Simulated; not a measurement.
# Lu2Cr2O8, PBE: a self-consistent calculation at fixed positions

Program: an electronic-structure code (development build), plane waves with its own PAW datasets. The cell matches entry 1008142 of the Crystallography Open Database, at 1.005 times its volume per atom.

## Input

Lengths are in Å, energies in eV and positions fractional. Keys for the starting density, mixing and convergence are left out.

```yaml
crystal:
  lattice:
    - [-3.519318, 3.519318, 3.105133]
    - [3.519318, -3.519318, 3.105133]
    - [3.519318, 3.519318, -3.105133]
  atoms:
    - { symbol: Lu, position: [0.0, 0.0, 0.0] }
    - { symbol: Lu, position: [0.75, 0.25, 0.5] }
    - { symbol: Cr, position: [0.5, 0.5, 0.0] }
    - { symbol: Cr, position: [0.25, 0.75, 0.5] }
    - { symbol: O, position: [0.514, 0.332, 0.182] }
    - { symbol: O, position: [0.082, 0.4, 0.318] }
    - { symbol: O, position: [0.15, 0.332, 0.818] }
    - { symbol: O, position: [0.082, 0.764, 0.682] }
    - { symbol: O, position: [0.236, 0.918, 0.318] }
    - { symbol: O, position: [0.668, 0.486, 0.818] }
    - { symbol: O, position: [0.6, 0.918, 0.682] }
    - { symbol: O, position: [0.668, 0.85, 0.182] }
kpoints:
  mp_grid: { grid: [4, 4, 4], shift: [0.0, 0.0, 0.0] }
magnetization:
  spin_polarized: false
scf:
  occupations: { method: fermi_dirac, width: 0.0543 }
  lower_state_search: "off"
hamiltonian:
  pseudopotentials: { kind: paw }
  xc: pbe
basis:
  ecutwfc: 420
```

## Result

- Free energy: -40770.3480 eV per cell, -3397.5290 eV per atom (its zero depends on the PAW datasets)
- Energy extrapolated to zero smearing: -40770.2915 eV per cell
- Valence electrons: 126
- k-points at the start of the run: 13
- Spin: not polarised

Electrons near each atom are the smooth valence density's integral over a sphere (radii in Å: Lu 1.40, Cr 1.40, O 0.95). The spheres may overlap, only waves up to 11 Å⁻¹ are summed, and the values aren't ionic charges.

| Atom | Electrons |
|---|---|
| Lu 1 | 22.88 |
| Lu 2 | 22.88 |
| Cr 3 | 16.84 |
| Cr 4 | 16.84 |
| O 5 | 5.77 |
| O 6 | 5.77 |
| O 7 | 5.77 |
| O 8 | 5.77 |
| O 9 | 5.77 |
| O 10 | 5.77 |
| O 11 | 5.77 |
| O 12 | 5.77 |

Long-wave Fourier components of the smooth valence density, as its integral over the cell times exp(-iG·r), in electrons:

| h k l | d, Å | Re | Im |
|---|---|---|---|
| 0 1 0 | 4.657 | 7.32 | -7.32 |
| 0 1 -1 | 4.657 | 7.32 | 7.32 |
| 1 0 0 | 4.657 | 7.32 | 7.32 |
| 1 0 -1 | 4.657 | 7.32 | -7.32 |
| 1 -1 1 | 3.519 | 64.0 | 0.00 |
| 1 -1 -1 | 3.519 | 64.0 | 0.00 |
| 0 1 1 | 2.808 | 0.74 | 0.74 |
| 0 1 -2 | 2.808 | 0.74 | -0.74 |
| 1 0 1 | 2.808 | 0.74 | -0.74 |
| 1 0 -2 | 2.808 | 0.74 | 0.74 |
| 1 -2 0 | 2.808 | 0.74 | -0.74 |
| 1 -2 1 | 2.808 | 0.74 | 0.74 |
| 2 -1 0 | 2.808 | 0.74 | -0.74 |
| 2 -1 -1 | 2.808 | 0.74 | 0.74 |

This state isn't known to be the ground state.
